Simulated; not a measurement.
# Al2O2Cl2Pb3Mg6, r2SCAN: a self-consistent calculation at fixed positions

Program: an electronic-structure code (development build), plane waves with its own PAW datasets. The cell is a stack of two films. It was generated, and needn't be a real material.

## Input

Lengths are in Å, energies in eV and positions fractional. Keys for the starting density, mixing and convergence are left out.

```yaml
crystal:
  lattice:
    - [7.357511, -0.015355, 0.002254]
    - [0.008938, -4.289532, -0.015253]
    - [0.00368, 0.04279, 11.74689]
  atoms:
    - { symbol: Al, position: [0.730545, 0.414889, 0.072488] }
    - { symbol: Al, position: [0.597362, 0.912307, 0.204406] }
    - { symbol: O, position: [0.604265, 0.902536, 0.074116] }
    - { symbol: O, position: [0.717709, 0.409429, 0.207588] }
    - { symbol: Cl, position: [0.95589, 0.915167, 0.070158] }
    - { symbol: Cl, position: [0.363733, 0.408027, 0.2106] }
    - { symbol: Pb, position: [0.706044, 0.443563, 0.404903] }
    - { symbol: Pb, position: [0.204175, 0.944926, 0.625453] }
    - { symbol: Pb, position: [0.711568, 0.439831, 0.847633] }
    - { symbol: Mg, position: [0.957739, 0.938927, 0.406563] }
    - { symbol: Mg, position: [0.455498, 0.455575, 0.625573] }
    - { symbol: Mg, position: [0.959728, 0.955266, 0.84718] }
    - { symbol: Mg, position: [0.459736, 0.955158, 0.408675] }
    - { symbol: Mg, position: [0.955294, 0.457882, 0.631431] }
    - { symbol: Mg, position: [0.453128, 0.956421, 0.8459] }
kpoints:
  mp_grid: { grid: [3, 4, 2], shift: [0.0, 0.0, 0.5] }
magnetization:
  spin_polarized: false
scf:
  occupations: { method: fermi_dirac }
  lower_state_search: "off"
hamiltonian:
  pseudopotentials: { kind: paw }
  xc: r2scan
basis:
  ecutwfc: 500
```

## Result

- Free energy: -51707.2726 eV per cell, -3447.1515 eV per atom (its zero depends on the PAW datasets)
- Energy extrapolated to zero smearing: -51707.1989 eV per cell
- Valence electrons: 134
- k-points at the start of the run: 12
- Spin: not polarised

Electrons near each atom are the smooth valence density's integral over a sphere (radii in Å: Al 1.40, O 0.95, Cl 1.28, Pb 1.40, Mg 1.40). The spheres may overlap, only waves up to 11 Å⁻¹ are summed, and the values aren't ionic charges.

| Atom | Electrons |
|---|---|
| Al 1 | 3.12 |
| Al 2 | 3.48 |
| O 3 | 5.85 |
| O 4 | 5.86 |
| Cl 5 | 6.24 |
| Cl 6 | 6.20 |
| Pb 7 | 12.20 |
| Pb 8 | 12.27 |
| Pb 9 | 12.32 |
| Mg 10 | 8.77 |
| Mg 11 | 8.83 |
| Mg 12 | 8.82 |
| Mg 13 | 8.91 |
| Mg 14 | 8.83 |
| Mg 15 | 8.72 |

Long-wave Fourier components of the smooth valence density, as its integral over the cell times exp(-iG·r), in electrons:

| h k l | d, Å | Re | Im |
|---|---|---|---|
| 0 0 1 | 11.747 | -13.5 | 10.6 |
| 1 0 0 | 7.357 | -8.73 | 21.5 |
| 1 0 1 | 6.237 | 8.79 | 20.3 |
| 1 0 -1 | 6.234 | -12.1 | 3.78 |
| 0 0 2 | 5.873 | -3.02 | 7.66 |
| 1 0 2 | 4.592 | -18.5 | -3.06 |
| 1 0 -2 | 4.589 | 27.7 | 7.76 |
| 0 1 0 | 4.289 | 5.77 | 1.58 |
| 0 1 -1 | 4.039 | 8.98 | 1.14 |
| 0 1 1 | 4.020 | 5.87 | 4.19 |
| 0 0 3 | 3.916 | -6.64 | -4.55 |
| 1 1 0 | 3.712 | 17.2 | -17.7 |
| 1 -1 0 | 3.699 | 2.05 | -27.8 |
| 2 0 0 | 3.679 | 15.1 | 8.45 |

This state isn't known to be the ground state.
